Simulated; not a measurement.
# Os2Hf2, r2SCAN: a self-consistent calculation at fixed positions

Program: an electronic-structure code (development build), plane waves with its own PAW datasets. The cell is strained, with displaced atoms. It was generated, and needn't be a real material.

## Input

Lengths are in Å, energies in eV and positions fractional. Keys for the starting density, mixing and convergence are left out.

```yaml
crystal:
  lattice:
    - [3.256791, -0.058388, -3.203765]
    - [-0.014173, 3.239245, 0.044216]
    - [3.178998, 0.030043, 3.125971]
  atoms:
    - { symbol: Os, position: [0.004999, 0.490412, 0.516616] }
    - { symbol: Os, position: [0.519407, 0.515441, 0.994618] }
    - { symbol: Hf, position: [0.982883, 0.996232, 0.006781] }
    - { symbol: Hf, position: [0.515344, 0.009171, 0.501136] }
kpoints:
  mp_grid: { grid: [4, 6, 4], shift: [0.0, 0.5, 0.0] }
magnetization:
  spin_polarized: false
scf:
  occupations: { method: fermi_dirac }
  lower_state_search: "off"
hamiltonian:
  pseudopotentials: { kind: paw }
  xc: r2scan
basis:
  ecutwfc: 500
```

## Result

- Free energy: -54264.1482 eV per cell, -13566.0371 eV per atom (its zero depends on the PAW datasets)
- Energy extrapolated to zero smearing: -54264.1408 eV per cell
- Valence electrons: 84
- k-points at the start of the run: 48
- Spin: not polarised

Electrons near each atom are the smooth valence density's integral over a sphere (radii in Å: Os 1.40, Hf 1.40). The spheres may overlap, only waves up to 11 Å⁻¹ are summed, and the values aren't ionic charges.

| Atom | Electrons |
|---|---|
| Os 1 | 15.06 |
| Os 2 | 15.09 |
| Hf 3 | 24.35 |
| Hf 4 | 24.31 |

Long-wave Fourier components of the smooth valence density, as its integral over the cell times exp(-iG·r), in electrons:

| h k l | d, Å | Re | Im |
|---|---|---|---|
| 1 0 0 | 4.567 | 0.07 | 5.51 |
| 0 0 1 | 4.457 | 0.04 | 0.95 |
| 0 1 0 | 3.238 | 16.9 | -0.26 |
| 1 0 1 | 3.217 | 16.8 | 1.51 |
| 1 0 -1 | 3.163 | 16.7 | 1.90 |
| 1 -1 0 | 2.674 | 0.00 | 2.52 |
| 0 1 1 | 2.637 | 0.04 | 0.91 |
| 1 1 0 | 2.610 | -0.13 | 2.55 |
| 0 1 -1 | 2.603 | -0.05 | 4.12 |
| 1 -1 -1 | 2.295 | 40.8 | 1.03 |
| 1 -1 1 | 2.292 | 40.7 | -1.26 |
| 2 0 0 | 2.283 | 39.9 | -1.65 |
| 1 1 1 | 2.273 | 40.1 | -2.65 |
| 1 1 -1 | 2.232 | 39.0 | -0.36 |

This state isn't known to be the ground state.
